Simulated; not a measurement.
# K2Tm2S4, revPBE with spin-orbit coupling: a self-consistent calculation at fixed positions

Program: an electronic-structure code (development build), plane waves with its own PAW datasets. The cell is a known structure type with other elements put in, at an estimated volume. It was generated, and needn't be a real material.

## Input

Lengths are in Å, energies in eV and positions fractional. Keys for the starting density, mixing and convergence are left out.

```yaml
crystal:
  lattice:
    - [1.948369, 3.374679, 0.0]
    - [5.845109, -3.374679, 0.0]
    - [0.0, -2.249783, 7.403324]
  atoms:
    - { symbol: K, position: [0.0, 0.0, 0.0] }
    - { symbol: K, position: [0.5, 0.5, 0.0] }
    - { symbol: Tm, position: [0.25, 0.25, 0.5], spin: 2, spin_axis: [0.0, -0.29076, 0.9568] }
    - { symbol: Tm, position: [0.75, 0.75, 0.5], spin: -2, spin_axis: [0.0, -0.29076, 0.9568] }
    - { symbol: S, position: [0.346695, 0.884435, 0.69339] }
    - { symbol: S, position: [0.846695, 0.384435, 0.69339] }
    - { symbol: S, position: [0.153305, 0.615565, 0.30661] }
    - { symbol: S, position: [0.653305, 0.115565, 0.30661] }
kpoints:
  mp_grid: { grid: [5, 3, 3], shift: [0.0, 0.5, 0.0] }
magnetization:
  noncollinear: true
  spin_orbit: true
scf:
  occupations: { method: fermi_dirac, width: 0.0432 }
hamiltonian:
  pseudopotentials: { kind: paw_fr }
  xc: revpbe
basis:
  ecutwfc: 420
```

## Result

- Free energy: -32583.7104 eV per cell, -4072.9638 eV per atom (its zero depends on the PAW datasets)
- Energy extrapolated to zero smearing: -32583.6995 eV per cell
- Valence electrons: 88
- k-points at the start of the run: 23
- Spin: spinor wavefunctions
- Total spin moment of the cell: about (0.0, 0.0, 0.0) μB

Electrons near each atom are the smooth valence density's integral over a sphere (radii in Å: K 1.40, Tm 1.40, S 1.32). The spheres may overlap, only waves up to 11 Å⁻¹ are summed, and the values aren't ionic charges. The spin moments are the program's own, under a smooth weight round each atom that overlaps its neighbours', so an atom can show some of a neighbour's spin and they needn't add up to the total.

| Atom | Electrons | Spin moment (x, y, z), μB |
|---|---|---|
| K 1 | 7.88 | 0.00, 0.00, 0.00 |
| K 2 | 7.88 | 0.00, 0.00, 0.00 |
| Tm 3 | 20.86 | -0.55, 0.32, 1.00 |
| Tm 4 | 20.86 | 0.55, -0.32, -1.00 |
| S 5 | 5.45 | 0.01, -0.01, -0.02 |
| S 6 | 5.45 | -0.01, 0.01, 0.02 |
| S 7 | 5.45 | 0.01, -0.01, -0.02 |
| S 8 | 5.45 | -0.01, 0.01, 0.02 |

Long-wave Fourier components of the smooth valence density, as its integral over the cell times exp(-iG·r), in electrons:

| h k l | d, Å | Re | Im |
|---|---|---|---|
| 0 0 1 | 7.403 | -34.0 | 0.00 |
| 0 0 2 | 3.702 | 35.5 | 0.00 |
| 1 -1 -1 | 3.336 | -20.5 | 0.00 |
| 0 2 0 | 3.336 | -20.5 | 0.00 |
| 1 1 0 | 3.336 | -20.5 | 0.00 |
| 1 -1 0 | 3.229 | 31.5 | 0.00 |
| 0 2 1 | 3.229 | 31.5 | 0.00 |
| 1 1 -1 | 3.229 | 31.5 | 0.00 |
| 1 -1 -2 | 2.884 | 49.3 | 0.00 |
| 0 2 -1 | 2.884 | 49.3 | 0.00 |
| 1 1 1 | 2.884 | 49.3 | 0.00 |
| 1 -1 1 | 2.687 | -15.4 | 0.00 |
| 0 2 2 | 2.687 | -15.3 | 0.00 |
| 1 1 -2 | 2.687 | -15.4 | 0.00 |

This state isn't known to be the ground state. An open f shell has many self-consistent states, and a run often ends in a higher one.
